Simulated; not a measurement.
# RbC3NO2, PBE: a self-consistent calculation at fixed positions

Program: an electronic-structure code (development build), plane waves with its own PAW datasets. The system is an isolated atom, molecule or cluster in a periodic box.

## Input

Lengths are in Å, energies in eV and positions fractional. Keys for the starting density, mixing and convergence are left out.

```yaml
crystal:
  lattice:
    - [16.838448, 0.0, 0.0]
    - [0.0, 16.838448, 0.0]
    - [0.0, 0.0, 16.838448]
  atoms:
    - { symbol: Rb, position: [0.5, 0.5, 0.5] }
    - { symbol: C, position: [0.666393322, 0.5, 0.568357174] }
    - { symbol: "N", position: [0.730115604, 0.5, 0.594535359] }
    - { symbol: C, position: [0.422092882, 0.634939087, 0.564011108] }
    - { symbol: O, position: [0.390506406, 0.689648468, 0.589963619] }
    - { symbol: C, position: [0.422092882, 0.365060913, 0.564011108] }
    - { symbol: O, position: [0.390506406, 0.310351532, 0.589963619] }
kpoints:
  mp_grid: { grid: [1, 1, 1], shift: [0.0, 0.0, 0.0] }
magnetization:
  spin_polarized: false
scf:
  occupations: { method: fermi_dirac }
  lower_state_search: "off"
hamiltonian:
  pseudopotentials: { kind: paw }
  xc: pbe
basis:
  ecutwfc: 420
```

## Result

- Free energy: -5534.1764 eV per cell, -790.5966 eV per atom (its zero depends on the PAW datasets)
- Energy extrapolated to zero smearing: -5534.1594 eV per cell
- Valence electrons: 38
- k-points at the start of the run: 1
- Spin: not polarised

Electrons near each atom are the smooth valence density's integral over a sphere (radii in Å: Rb 1.40, C 1.06, N 1.02, O 0.95). The spheres may overlap, only waves up to 11 Å⁻¹ are summed, and the values aren't ionic charges.

| Atom | Electrons |
|---|---|
| Rb 1 | 7.47 |
| C 2 | 4.54 |
| N 3 | 5.25 |
| C 4 | 4.66 |
| O 5 | 5.93 |
| C 6 | 4.66 |
| O 7 | 5.93 |

Long-wave Fourier components of the smooth valence density, as its integral over the cell times exp(-iG·r), in electrons:

| h k l | d, Å | Re | Im |
|---|---|---|---|
| 0 0 1 | 16.838 | -33.6 | 14.1 |
| 0 1 0 | 16.838 | -27.3 | 0.00 |
| 1 0 0 | 16.838 | -26.9 | -2.21 |
| 0 1 1 | 11.907 | 24.4 | -8.95 |
| 0 1 -1 | 11.907 | 24.4 | 8.95 |
| 1 0 1 | 11.907 | 25.2 | -6.70 |
| 1 0 -1 | 11.907 | 23.2 | 10.7 |
| 1 1 0 | 11.907 | 18.5 | -3.68 |
| 1 -1 0 | 11.907 | 18.5 | -3.68 |
| 1 1 1 | 9.722 | -15.0 | 7.68 |
| 1 1 -1 | 9.722 | -19.0 | -1.68 |
| 1 -1 1 | 9.722 | -15.0 | 7.68 |
| 1 -1 -1 | 9.722 | -19.0 | -1.68 |
| 0 0 2 | 8.419 | 22.1 | -23.3 |

This state isn't known to be the ground state.
